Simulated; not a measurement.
# Se2Tl3PtO6, a composed functional: a self-consistent calculation at fixed positions

Program: an electronic-structure code (development build), plane waves with its own PAW datasets. The cell is a known structure type with other elements put in, at an estimated volume. It was generated, and needn't be a real material.

## Input

Lengths are in Å, energies in eV and positions fractional. Keys for the starting density, mixing and convergence are left out.

```yaml
crystal:
  lattice:
    - [2.870178, 4.97129, 0.0]
    - [-2.870178, 4.97129, 0.0]
    - [0.0, 0.0, 7.237883]
  atoms:
    - { symbol: Se, position: [0.3333, 0.3334, 0.1975] }
    - { symbol: Se, position: [0.6667, 0.6666, 0.8025] }
    - { symbol: Tl, position: [0.3333, 0.3334, 0.6131] }
    - { symbol: Tl, position: [0.6667, 0.6666, 0.3869] }
    - { symbol: Pt, position: [0.0, 0.0, 0.5] }
    - { symbol: O, position: [0.1956, 0.1956, 0.2863] }
    - { symbol: O, position: [0.6088, 0.1956, 0.2863] }
    - { symbol: O, position: [0.1956, 0.6088, 0.2863] }
    - { symbol: O, position: [0.3912, 0.8044, 0.7137] }
    - { symbol: O, position: [0.8044, 0.8044, 0.7137] }
    - { symbol: O, position: [0.8044, 0.3912, 0.7137] }
    - { symbol: Tl, position: [0.0, 0.0, 0.0] }
kpoints:
  mp_grid: { grid: [4, 4, 3], shift: [0.0, 0.0, 0.0] }
magnetization:
  spin_polarized: false
scf:
  occupations: { method: fermi_dirac }
  lower_state_search: "off"
hamiltonian:
  pseudopotentials: { kind: paw }
  xc: { exchange: b88, correlation: none }
basis:
  ecutwfc: 420
```

## Result

- Free energy: -60705.3851 eV per cell, -5058.7821 eV per atom (its zero depends on the PAW datasets)
- Energy extrapolated to zero smearing: -60705.2892 eV per cell
- Valence electrons: 125
- k-points at the start of the run: 17
- Spin: not polarised

Electrons near each atom are the smooth valence density's integral over a sphere (radii in Å: Se 1.40, Tl 1.40, Pt 1.40, O 0.95). The spheres may overlap, only waves up to 11 Å⁻¹ are summed, and the values aren't ionic charges.

| Atom | Electrons |
|---|---|
| Se 1 | 19.45 |
| Se 2 | 19.45 |
| Tl 3 | 11.24 |
| Tl 4 | 11.24 |
| Pt 5 | 16.56 |
| O 6 | 6.03 |
| O 7 | 6.03 |
| O 8 | 6.03 |
| O 9 | 6.03 |
| O 10 | 6.03 |
| O 11 | 6.03 |
| Tl 12 | 11.18 |

Long-wave Fourier components of the smooth valence density, as its integral over the cell times exp(-iG·r), in electrons:

| h k l | d, Å | Re | Im |
|---|---|---|---|
| 0 0 1 | 7.238 | -20.5 | 0.00 |
| 0 1 0 | 4.971 | 0.23 | 0.00 |
| 1 1 0 | 4.971 | 0.25 | 0.00 |
| 1 0 0 | 4.971 | 0.25 | 0.00 |
| 0 1 1 | 4.098 | -24.5 | 0.00 |
| 0 1 -1 | 4.098 | 21.2 | 0.00 |
| 1 1 1 | 4.098 | 21.2 | 0.00 |
| 1 1 -1 | 4.098 | -24.5 | 0.00 |
| 1 0 1 | 4.098 | -24.5 | 0.00 |
| 1 0 -1 | 4.098 | 21.2 | 0.00 |
| 0 0 2 | 3.619 | -22.1 | 0.00 |
| 0 1 2 | 2.926 | 7.42 | 0.00 |
| 0 1 -2 | 2.926 | 43.3 | 0.00 |
| 1 1 2 | 2.926 | 43.3 | 0.00 |

This state isn't known to be the ground state.
